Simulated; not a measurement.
# HfNiSn, PBE: a self-consistent calculation at fixed positions

Program: an electronic-structure code (development build), plane waves with its own PAW datasets. The cell is strained, with displaced atoms. It was generated, and needn't be a real material.

## Input

Lengths are in Å, energies in eV and positions fractional. Keys for the starting density, mixing and convergence are left out.

```yaml
crystal:
  lattice:
    - [-0.172272, 3.246596, 3.049311]
    - [2.951154, 0.050223, 2.826817]
    - [3.091747, 3.164696, -0.090371]
  atoms:
    - { symbol: Hf, position: [0.005657, 0.989763, 0.937268] }
    - { symbol: Ni, position: [0.441713, 0.614157, 0.469603] }
    - { symbol: Sn, position: [0.254112, 0.309266, 0.238307] }
kpoints:
  mp_grid: { grid: [5, 5, 5], shift: [0.0, 0.5, 0.5] }
magnetization:
  spin_polarized: false
scf:
  occupations: { method: fermi_dirac }
  lower_state_search: "off"
hamiltonian:
  pseudopotentials: { kind: paw }
  xc: pbe
basis:
  ecutwfc: 420
```

## Result

- Free energy: -27583.3165 eV per cell, -9194.4388 eV per atom (its zero depends on the PAW datasets)
- Energy extrapolated to zero smearing: -27583.3033 eV per cell
- Valence electrons: 58
- k-points at the start of the run: 63
- Spin: not polarised

Electrons near each atom are the smooth valence density's integral over a sphere (radii in Å: Hf 1.40, Ni 1.38, Sn 1.40). The spheres may overlap, only waves up to 11 Å⁻¹ are summed, and the values aren't ionic charges.

| Atom | Electrons |
|---|---|
| Hf 1 | 24.21 |
| Ni 2 | 17.76 |
| Sn 3 | 12.97 |

Long-wave Fourier components of the smooth valence density, as the integral over the cell of the density times exp(-iG·r), in electrons:

| h k l | d, Å | Re | Im |
|---|---|---|---|
| 1 0 0 | 3.751 | 5.49 | -15.8 |
| 0 0 1 | 3.622 | 4.03 | -4.79 |
| 1 1 1 | 3.474 | 5.89 | 18.8 |
| 0 1 0 | 3.397 | 4.49 | 2.41 |
| 1 0 1 | 3.178 | 20.2 | 13.3 |
| 0 1 1 | 3.095 | 19.7 | 3.38 |
| 1 1 0 | 2.970 | 22.4 | -1.03 |
| 1 0 -1 | 2.261 | 29.9 | -4.34 |
| 1 -1 0 | 2.225 | 24.3 | 10.8 |
| 2 1 1 | 2.217 | 29.3 | 5.47 |
| 1 1 2 | 2.210 | 26.3 | 8.79 |
| 0 1 -1 | 2.126 | 24.0 | -15.3 |
| 1 2 1 | 2.041 | 21.8 | -5.78 |
| 2 0 1 | 1.947 | 5.00 | 0.53 |

This state isn't known to be the ground state. Spin polarisation was switched off, and a magnetic state may lie much lower.
